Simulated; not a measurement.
# ILiPbSiS4, a composed functional: a self-consistent calculation at fixed positions

Program: an electronic-structure code (development build), plane waves with its own PAW datasets. The cell is a crystal's, with a point defect. It was generated, and needn't be a real material.

## Input

Lengths are in Å, energies in eV and positions fractional. Keys for the starting density, mixing and convergence are left out.

```yaml
crystal:
  lattice:
    - [-3.535925, 3.621561, 4.094278]
    - [3.389117, -3.507624, 3.876405]
    - [3.528511, 3.50021, -3.999075]
  atoms:
    - { symbol: I, position: [0.762151, 0.253304, 0.528458] }
    - { symbol: Li, position: [0.260381, 0.702045, 0.437551] }
    - { symbol: Pb, position: [0.494437, 0.539736, 0.989956] }
    - { symbol: Si, position: [0.994357, 0.964676, 0.018453] }
    - { symbol: S, position: [0.334994, 0.304685, 0.39905] }
    - { symbol: S, position: [0.707755, 0.112436, 0.042709] }
    - { symbol: S, position: [0.974134, 0.99455, 0.587653] }
    - { symbol: S, position: [0.009161, 0.662987, 0.004022] }
kpoints:
  mp_grid: { grid: [2, 2, 2], shift: [0, 0, 0] }
magnetization:
  spin_polarized: false
scf:
  occupations: { method: gaussian, width: 0.0128 }
hamiltonian:
  pseudopotentials: { kind: paw }
  xc:
    exchange: pbe
    correlation: pbe
    exx: { coeff: 0.345, omega: 0.198 }
basis:
  ecutwfc: 420
```

## Result

The hybrid ran on the mesh above. Its free energy and density were then corrected to a 4×4×4 mesh, by adding the change that a PBE run showed between the two meshes.

- Free energy: -23881.7495 eV per cell, -2985.2187 eV per atom (its zero depends on the PAW datasets)
- Valence electrons: 62
- k-points at the start of the run: 8
- Spin: not polarised

Electrons near each atom are the smooth valence density's integral over a sphere (radii in Å: I 1.40, Li 1.40, Pb 1.40, Si 1.40, S 1.32). The spheres may overlap, only waves up to 11 Å⁻¹ are summed, and the values aren't ionic charges.

| Atom | Electrons |
|---|---|
| I 1 | 15.19 |
| Li 2 | 2.43 |
| Pb 3 | 11.66 |
| Si 4 | 3.88 |
| S 5 | 5.38 |
| S 6 | 5.29 |
| S 7 | 5.26 |
| S 8 | 5.73 |

Long-wave Fourier components of the smooth valence density, as its integral over the cell times exp(-iG·r), in electrons:

| h k l | d, Å | Re | Im |
|---|---|---|---|
| 1 0 0 | 5.382 | -1.83 | 12.4 |
| 1 0 -1 | 5.317 | -2.79 | -8.39 |
| 0 1 -1 | 5.237 | -8.69 | 17.6 |
| 0 1 0 | 5.130 | -4.68 | -11.7 |
| 1 -1 0 | 4.963 | -0.72 | 2.72 |
| 0 0 1 | 4.957 | -1.30 | 0.26 |
| 1 1 -1 | 3.982 | -7.34 | -1.92 |
| 1 -1 1 | 3.560 | 12.2 | -0.42 |
| 1 -1 -1 | 3.457 | 12.5 | 0.49 |
| 2 0 -1 | 3.177 | 19.8 | -7.71 |
| 1 1 -2 | 3.115 | 20.3 | 9.85 |
| 1 1 0 | 3.094 | 21.1 | 5.81 |
| 0 2 -1 | 3.040 | 17.2 | -10.6 |
| 2 -1 0 | 2.985 | -8.37 | -16.9 |

This state isn't known to be the ground state.
